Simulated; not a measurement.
# Er2As4Cu2, PBE: a self-consistent calculation at fixed positions

Program: an electronic-structure code (development build), plane waves with its own PAW datasets. The cell matches entry 8100827 of the Crystallography Open Database, at 0.996 times its volume per atom.

## Input

Lengths are in Å, energies in eV and positions fractional. Keys for the starting density, mixing and convergence are left out.

```yaml
crystal:
  lattice:
    - [3.85944084, 0.0, 0.0]
    - [0.0, 3.85944084, 0.0]
    - [0.0, 0.0, 9.78790145]
  atoms:
    - { symbol: Er, position: [0.25, 0.25, 0.23673], spin: 3.0 }
    - { symbol: Er, position: [0.75, 0.75, 0.76327], spin: -3.0 }
    - { symbol: As, position: [0.75, 0.25, 0.0] }
    - { symbol: As, position: [0.25, 0.75, 0.0] }
    - { symbol: As, position: [0.75, 0.75, 0.33681] }
    - { symbol: As, position: [0.25, 0.25, 0.66319] }
    - { symbol: Cu, position: [0.75, 0.25, 0.5], spin: 1.0 }
    - { symbol: Cu, position: [0.25, 0.75, 0.5], spin: -1.0 }
kpoints:
  mp_grid: { grid: [5, 5, 2], shift: [0.5, 0.5, 0.0] }
magnetization:
  spin_polarized: true
scf:
  occupations: { method: fermi_dirac, width: 0.0449 }
hamiltonian:
  pseudopotentials: { kind: paw }
  xc: pbe
basis:
  ecutwfc: 420
```

## Result

- Free energy: -56855.2204 eV per cell, -7106.9026 eV per atom (its zero depends on the PAW datasets)
- Energy extrapolated to zero smearing: -56855.1987 eV per cell
- Valence electrons: 142
- k-points at the start of the run: 18
- Spin: collinear
- Total spin moment of the cell: about 0.0 μB

Electrons near each atom are the smooth valence density's integral over a sphere (radii in Å: Er 1.40, As 1.40, Cu 1.40). The spheres may overlap, only waves up to 11 Å⁻¹ are summed, and the values aren't ionic charges. The spin moments are the program's own, from other spheres that don't overlap.

| Atom | Electrons | Spin moment, μB |
|---|---|---|
| Er 1 | 19.97 | 2.64 |
| Er 2 | 19.97 | -2.64 |
| As 3 | 14.08 | -0.02 |
| As 4 | 14.08 | 0.02 |
| As 5 | 14.34 | 0.01 |
| As 6 | 14.34 | -0.01 |
| Cu 7 | 18.73 | 0.00 |
| Cu 8 | 18.73 | 0.00 |

Long-wave Fourier components of the smooth valence density, as its integral over the cell times exp(-iG·r), in electrons:

| h k l | d, Å | Re | Im |
|---|---|---|---|
| 0 0 1 | 9.788 | -19.6 | 0.00 |
| 0 0 2 | 4.894 | 11.5 | 0.00 |
| 0 1 1 | 3.590 | -12.8 | 0.00 |
| 0 1 -1 | 3.590 | 12.8 | 0.00 |
| 1 0 1 | 3.590 | -12.8 | 0.00 |
| 1 0 -1 | 3.590 | 12.8 | 0.00 |
| 0 0 3 | 3.263 | 4.49 | 0.00 |
| 0 1 2 | 3.030 | -22.8 | 0.00 |
| 0 1 -2 | 3.030 | 22.8 | 0.00 |
| 1 0 2 | 3.030 | -22.8 | 0.00 |
| 1 0 -2 | 3.030 | 22.8 | 0.00 |
| 1 1 0 | 2.729 | 0.82 | 0.00 |
| 1 -1 0 | 2.729 | -0.82 | 0.00 |
| 1 1 1 | 2.629 | -1.64 | 0.00 |

This state isn't known to be the ground state. An open f shell has many self-consistent states, and a run often ends in a higher one.
